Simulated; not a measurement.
# VF6Cs2Tl, a composed functional +U: a self-consistent calculation at fixed positions

Program: an electronic-structure code (development build), plane waves with its own PAW datasets. The cell is strained, with displaced atoms. It was generated, and needn't be a real material.

## Input

Lengths are in Å, energies in eV and positions fractional. Keys for the starting density, mixing and convergence are left out.

```yaml
crystal:
  lattice:
    - [-0.023268, 4.640616, 4.647139]
    - [4.631565, -0.024129, 4.648001]
    - [4.632711, 4.642623, -0.025275]
  atoms:
    - { symbol: V, position: [0.964812, 0.007811, 0.998486], spin: -5.0 }
    - { symbol: F, position: [0.772759, 0.199075, 0.231862], spin: 0.6 }
    - { symbol: F, position: [0.1784, 0.815456, 0.196524], spin: 0.6 }
    - { symbol: F, position: [0.216797, 0.811822, 0.745862], spin: 0.6 }
    - { symbol: F, position: [0.780832, 0.226642, 0.808183], spin: 0.6 }
    - { symbol: F, position: [0.248738, 0.151292, 0.813256], spin: 0.6 }
    - { symbol: F, position: [0.794179, 0.762446, 0.196923], spin: 0.6 }
    - { symbol: Cs, position: [0.291653, 0.246141, 0.229916], spin: 0.6 }
    - { symbol: Cs, position: [0.762578, 0.738949, 0.759825], spin: 0.6 }
    - { symbol: Tl, position: [0.517874, 0.501706, 0.513316], spin: 0.6 }
kpoints:
  mp_grid: { grid: [4, 4, 4], shift: [0.5, 0.5, 0.5] }
magnetization:
  spin_polarized: true
scf:
  occupations: { method: fermi_dirac, width: 0.0932 }
  lower_state_search: "off"
hamiltonian:
  pseudopotentials: { kind: paw }
  xc:
    exchange: { pbe: { weight: 1.0, kappa: 0.834, mu: 0.2522 } }
    correlation: { pbe: 1.0 }
  hubbard:
    projectors: all-electron-ortho-atomic
    sites: [{ species: V, l: d, u_eff: 1.14 }]
basis:
  ecutwfc: 420
```

## Result

- Free energy: -30704.6695 eV per cell, -3070.4670 eV per atom (its zero depends on the PAW datasets)
- Valence electrons: 86
- Spin: collinear
- Total spin moment of the cell: about -2.0 μB

Electrons near each atom are the smooth valence density's integral over a sphere (radii in Å: V 1.40, F 0.96, Cs 1.40, Tl 1.40). The spheres may overlap, only waves up to 11 Å⁻¹ are summed, and the values aren't ionic charges. The spin moments are the program's own, from other spheres that don't overlap.

| Atom | Electrons | Spin moment, μB |
|---|---|---|
| V 1 | 13.07 | -1.38 |
| F 2 | 6.71 | -0.02 |
| F 3 | 6.72 | 0.00 |
| F 4 | 6.69 | -0.01 |
| F 5 | 6.79 | -0.01 |
| F 6 | 6.69 | 0.00 |
| F 7 | 6.72 | -0.01 |
| Cs 8 | 6.69 | 0.00 |
| Cs 9 | 6.69 | 0.00 |
| Tl 10 | 11.16 | 0.00 |

Eigenvalues of the Hubbard occupation matrices (spin up; spin down):

- V 1 3d: 0.07 0.09 0.11 0.17 0.21; 0.14 0.19 0.24 0.99 0.99

Long-wave Fourier components of the smooth valence density, as its integral over the cell times exp(-iG·r), in electrons:

| h k l | d, Å | Re | Im |
|---|---|---|---|
| 0 0 1 | 5.383 | 11.5 | 0.80 |
| 0 1 0 | 5.381 | 12.8 | 0.17 |
| 1 0 0 | 5.380 | 7.52 | 3.89 |
| 1 1 1 | 5.344 | 10.4 | 4.15 |
| 1 1 0 | 4.660 | 23.3 | 0.31 |
| 1 0 1 | 4.654 | 23.8 | 0.01 |
| 0 1 1 | 4.644 | 22.3 | -1.41 |
| 0 1 -1 | 3.302 | 16.8 | -2.51 |
| 1 0 -1 | 3.298 | 13.0 | 3.31 |
| 1 -1 0 | 3.295 | 14.1 | -7.65 |
| 2 1 1 | 3.284 | 13.7 | -0.23 |
| 1 2 1 | 3.281 | 15.2 | -6.61 |
| 1 1 2 | 3.279 | 14.4 | -1.41 |
| 1 1 -1 | 2.816 | -5.96 | 0.52 |

This state isn't known to be the ground state.
